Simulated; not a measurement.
# Se2, a composed functional: a self-consistent calculation at fixed positions

Program: an electronic-structure code (development build), plane waves with its own PAW datasets. The cell is a known structure type with other elements put in, then strained and with its atoms displaced. It was generated, and needn't be a real material.

## Input

Lengths are in Å, energies in eV and positions fractional. Keys for the starting density, mixing and convergence are left out.

```yaml
crystal:
  lattice:
    - [1.784924, 3.150168, 0.101227]
    - [-1.794752, 3.155842, 0.104218]
    - [-0.004746, 0.188175, 5.599902]
  atoms:
    - { symbol: Se, position: [0.370146, 0.259785, 0.220833] }
    - { symbol: Se, position: [0.622147, 0.658505, 0.709149] }
kpoints:
  mp_grid: { grid: [6, 6, 3], shift: [0.5, 0.5, 0.0] }
magnetization:
  spin_polarized: false
scf:
  occupations: { method: gaussian, width: 0.0122 }
  lower_state_search: "off"
hamiltonian:
  pseudopotentials: { kind: paw }
  xc: { exchange: b88, correlation: lda }
basis:
  ecutwfc: 420
```

## Result

- Free energy: -11034.9043 eV per cell, -5517.4521 eV per atom (its zero depends on the PAW datasets)
- Energy extrapolated to zero smearing: -11034.9038 eV per cell
- Valence electrons: 32
- k-points at the start of the run: 54
- Spin: not polarised

Electrons near each atom are the smooth valence density's integral over a sphere (radii in Å: Se 1.40). The spheres may overlap, only waves up to 11 Å⁻¹ are summed, and the values aren't ionic charges.

| Atom | Electrons |
|---|---|
| Se 1 | 14.47 |
| Se 2 | 14.47 |

Long-wave Fourier components of the smooth valence density, as its integral over the cell times exp(-iG·r), in electrons:

| h k l | d, Å | Re | Im |
|---|---|---|---|
| 0 0 1 | 5.591 | -1.01 | -0.23 |
| 1 1 0 | 3.148 | -9.71 | -2.80 |
| 0 1 0 | 3.116 | -6.66 | -1.75 |
| 1 0 0 | 3.108 | -15.5 | -0.38 |
| 1 1 1 | 2.824 | 16.4 | 8.99 |
| 0 0 2 | 2.795 | -18.6 | -8.75 |
| 0 1 1 | 2.762 | -17.0 | -8.76 |
| 1 0 1 | 2.753 | -13.5 | -3.37 |
| 0 1 -1 | 2.683 | 19.2 | 0.71 |
| 1 0 -1 | 2.681 | 14.4 | -2.86 |
| 1 1 -1 | 2.668 | -17.3 | -1.06 |
| 1 1 2 | 2.162 | 4.89 | 4.30 |
| 0 1 2 | 2.117 | 4.83 | 4.04 |
| 1 0 2 | 2.111 | 11.0 | 5.51 |

This state isn't known to be the ground state.
